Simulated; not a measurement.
# Be8Si2, r2SCAN: a self-consistent calculation at fixed positions

Program: an electronic-structure code (development build), plane waves with its own PAW datasets. The cell is a known structure type with other elements put in, at an estimated volume. It was generated, and needn't be a real material.

## Input

Lengths are in Å, energies in eV and positions fractional. Keys for the starting density, mixing and convergence are left out.

```yaml
crystal:
  lattice:
    - [3.596135, 0.0, 0.0]
    - [0.0, 3.596135, 0.0]
    - [0.0, 0.0, 7.525305]
  atoms:
    - { symbol: Be, position: [0.0, 0.0, 0.0] }
    - { symbol: Be, position: [0.5, 0.5, 0.0] }
    - { symbol: Be, position: [0.0, 0.5, 0.481] }
    - { symbol: Be, position: [0.5, 0.0, 0.519] }
    - { symbol: Si, position: [0.0, 0.5, 0.169] }
    - { symbol: Si, position: [0.5, 0.0, 0.831] }
    - { symbol: Be, position: [0.0, 0.0, 0.304] }
    - { symbol: Be, position: [0.5, 0.5, 0.304] }
    - { symbol: Be, position: [0.5, 0.5, 0.696] }
    - { symbol: Be, position: [0.0, 0.0, 0.696] }
kpoints:
  mp_grid: { grid: [5, 5, 3], shift: [0.5, 0.5, 0.0] }
magnetization:
  spin_polarized: false
scf:
  occupations: { method: fermi_dirac }
  lower_state_search: "off"
hamiltonian:
  pseudopotentials: { kind: paw }
  xc: r2scan
basis:
  ecutwfc: 500
```

## Result

- Free energy: -2020.1764 eV per cell, -202.0176 eV per atom (its zero depends on the PAW datasets)
- Energy extrapolated to zero smearing: -2020.1269 eV per cell
- Valence electrons: 24
- k-points at the start of the run: 12
- Spin: not polarised

Electrons near each atom are the smooth valence density's integral over a sphere (radii in Å: Be 1.31, Si 1.40). The spheres may overlap, only waves up to 11 Å⁻¹ are summed, and the values aren't ionic charges.

| Atom | Electrons |
|---|---|
| Be 1 | 2.42 |
| Be 2 | 2.42 |
| Be 3 | 2.10 |
| Be 4 | 2.10 |
| Si 5 | 4.27 |
| Si 6 | 4.27 |
| Be 7 | 2.41 |
| Be 8 | 2.41 |
| Be 9 | 2.41 |
| Be 10 | 2.41 |

Long-wave Fourier components of the smooth valence density, as its integral over the cell times exp(-iG·r), in electrons:

| h k l | d, Å | Re | Im |
|---|---|---|---|
| 0 0 1 | 7.525 | 1.03 | 0.00 |
| 0 0 2 | 3.763 | -1.22 | 0.00 |
| 0 1 1 | 3.245 | 0.00 | 2.58 |
| 0 1 -1 | 3.245 | 0.00 | -2.58 |
| 1 0 1 | 3.245 | 0.00 | -2.58 |
| 1 0 -1 | 3.245 | 0.00 | 2.58 |
| 0 1 2 | 2.600 | 0.00 | 1.01 |
| 0 1 -2 | 2.600 | 0.00 | -1.01 |
| 1 0 2 | 2.600 | 0.00 | -1.01 |
| 1 0 -2 | 2.600 | 0.00 | 1.01 |
| 1 1 0 | 2.543 | 0.28 | 0.00 |
| 1 -1 0 | 2.543 | 0.28 | 0.00 |
| 0 0 3 | 2.508 | -0.06 | 0.00 |
| 1 1 1 | 2.409 | 0.29 | 0.00 |

This state isn't known to be the ground state.
